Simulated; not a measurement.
# GeAg2S4Tl, PBE: a self-consistent calculation at fixed positions

Program: an electronic-structure code (development build), plane waves with its own PAW datasets. The cell is a known structure type with other elements put in, then strained and with its atoms displaced. It was generated, and needn't be a real material.

## Input

Lengths are in Å, energies in eV and positions fractional. Keys for the starting density, mixing and convergence are left out.

```yaml
crystal:
  lattice:
    - [-3.187241, 3.298808, 3.68867]
    - [3.434192, -3.268587, 3.873257]
    - [3.211161, 3.292507, -3.662931]
  atoms:
    - { symbol: Ge, position: [0.502135, 0.492583, 0.989168] }
    - { symbol: Ag, position: [0.73949, 0.240084, 0.497464] }
    - { symbol: Ag, position: [0.258704, 0.758811, 0.492068] }
    - { symbol: S, position: [0.534512, 0.529223, 0.374873] }
    - { symbol: S, position: [0.488026, 0.85553, 0.997914] }
    - { symbol: S, position: [0.145763, 0.148825, 0.606059] }
    - { symbol: S, position: [0.854406, 0.468821, 0.018143] }
    - { symbol: Tl, position: [0.017034, 0.010044, 0.99559] }
kpoints:
  mp_grid: { grid: [4, 4, 4], shift: [0.0, 0.5, 0.0] }
magnetization:
  spin_polarized: false
scf:
  occupations: { method: cold, width: 0.0367 }
  lower_state_search: "off"
hamiltonian:
  pseudopotentials: { kind: paw }
  xc: pbe
basis:
  ecutwfc: 420
```

## Result

- Free energy: -34529.5988 eV per cell, -4316.1999 eV per atom (its zero depends on the PAW datasets)
- Energy extrapolated to zero smearing: -34529.5990 eV per cell
- Valence electrons: 89
- k-points at the start of the run: 32
- Spin: not polarised

Electrons near each atom are the smooth valence density's integral over a sphere (radii in Å: Ge 1.40, Ag 1.40, S 1.32, Tl 1.40). The spheres may overlap, only waves up to 11 Å⁻¹ are summed, and the values aren't ionic charges.

| Atom | Electrons |
|---|---|
| Ge 1 | 13.75 |
| Ag 2 | 18.08 |
| Ag 3 | 18.11 |
| S 4 | 5.49 |
| S 5 | 5.39 |
| S 6 | 5.41 |
| S 7 | 5.55 |
| Tl 8 | 11.20 |

Long-wave Fourier components of the smooth valence density, as its integral over the cell times exp(-iG·r), in electrons:

| h k l | d, Å | Re | Im |
|---|---|---|---|
| 0 1 0 | 5.151 | -3.27 | -1.31 |
| 1 0 0 | 4.984 | -7.15 | -0.28 |
| 0 1 -1 | 4.947 | -7.47 | -0.96 |
| 1 0 -1 | 4.832 | -3.41 | 0.42 |
| 0 0 1 | 4.692 | -8.11 | -0.81 |
| 1 -1 0 | 4.660 | -7.83 | -0.92 |
| 1 1 -1 | 3.775 | -15.4 | -1.05 |
| 1 -1 -1 | 3.317 | 36.0 | -2.34 |
| 1 -1 1 | 3.296 | 35.3 | 1.08 |
| 1 1 0 | 3.017 | 40.7 | -8.83 |
| 0 2 -1 | 2.992 | 41.0 | 7.20 |
| 2 0 -1 | 2.878 | 39.7 | 4.15 |
| 1 1 -2 | 2.871 | 39.0 | -11.6 |
| 0 1 1 | 2.824 | -2.68 | 4.15 |

This state isn't known to be the ground state.
